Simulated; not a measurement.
# Tb2O4, r2SCAN +U: a self-consistent calculation at fixed positions

Program: an electronic-structure code (development build), plane waves with its own PAW datasets. The cell is a known structure type with other elements put in, at an estimated volume. It was generated, and needn't be a real material.

## Input

Lengths are in Å, energies in eV and positions fractional. Keys for the starting density, mixing and convergence are left out.

```yaml
crystal:
  lattice:
    - [2.61752909, 2.61752909, 0.0]
    - [-2.61752909, 2.61752909, 0.0]
    - [0.0, 0.0, 5.23505818]
  atoms:
    - { symbol: Tb, position: [0.0, 0.0, 0.0], spin: 7.0 }
    - { symbol: Tb, position: [0.5, 0.5, 0.5], spin: -7.0 }
    - { symbol: O, position: [0.5, 0.0, 0.25] }
    - { symbol: O, position: [0.0, 0.5, 0.75] }
    - { symbol: O, position: [0.5, 0.0, 0.75] }
    - { symbol: O, position: [0.0, 0.5, 0.25] }
kpoints:
  mp_grid: { grid: [5, 5, 4], shift: [0.0, 0.0, 0.5] }
magnetization:
  spin_polarized: true
scf:
  occupations: { method: fermi_dirac }
hamiltonian:
  pseudopotentials: { kind: paw }
  xc: r2scan
  hubbard:
    projectors: all-electron-ortho-atomic
    sites: [{ species: Tb, l: f, u_eff: 6.8 }]
basis:
  ecutwfc: 500
```

## Result

- Free energy: -22194.7195 eV per cell, -3699.1199 eV per atom (its zero depends on the PAW datasets)
- Energy extrapolated to zero smearing: -22194.7153 eV per cell
- Valence electrons: 62
- k-points at the start of the run: 12
- Spin: collinear
- Total spin moment of the cell: about 0.0 μB

Electrons near each atom are the smooth valence density's integral over a sphere (radii in Å: Tb 1.40, O 0.95). The spheres may overlap, only waves up to 11 Å⁻¹ are summed, and the values aren't ionic charges. The spin moments are the program's own, from other spheres that don't overlap.

| Atom | Electrons | Spin moment, μB |
|---|---|---|
| Tb 1 | 16.76 | 6.62 |
| Tb 2 | 16.76 | -6.62 |
| O 3 | 5.79 | 0.00 |
| O 4 | 5.79 | 0.00 |
| O 5 | 5.79 | 0.00 |
| O 6 | 5.79 | 0.00 |

Long-wave Fourier components of the smooth valence density, as its integral over the cell times exp(-iG·r), in electrons:

| h k l | d, Å | Re | Im |
|---|---|---|---|
| 0 1 1 | 3.022 | 22.7 | 0.00 |
| 0 1 -1 | 3.022 | 22.7 | 0.00 |
| 1 0 1 | 3.022 | 22.7 | 0.00 |
| 1 0 -1 | 3.022 | 22.7 | 0.00 |
| 0 0 2 | 2.618 | 3.45 | 0.00 |
| 1 1 0 | 2.618 | 3.45 | 0.00 |
| 1 -1 0 | 2.618 | 3.45 | 0.00 |
| 0 2 0 | 1.851 | 24.0 | 0.00 |
| 1 1 2 | 1.851 | 24.1 | 0.00 |
| 1 1 -2 | 1.851 | 24.1 | 0.00 |
| 1 -1 2 | 1.851 | 24.1 | 0.00 |
| 1 -1 -2 | 1.851 | 24.1 | 0.00 |
| 2 0 0 | 1.851 | 24.0 | 0.00 |
| 0 1 3 | 1.578 | 9.85 | 0.00 |

This state isn't known to be the ground state. An open f shell has many self-consistent states, and a run often ends in a higher one.
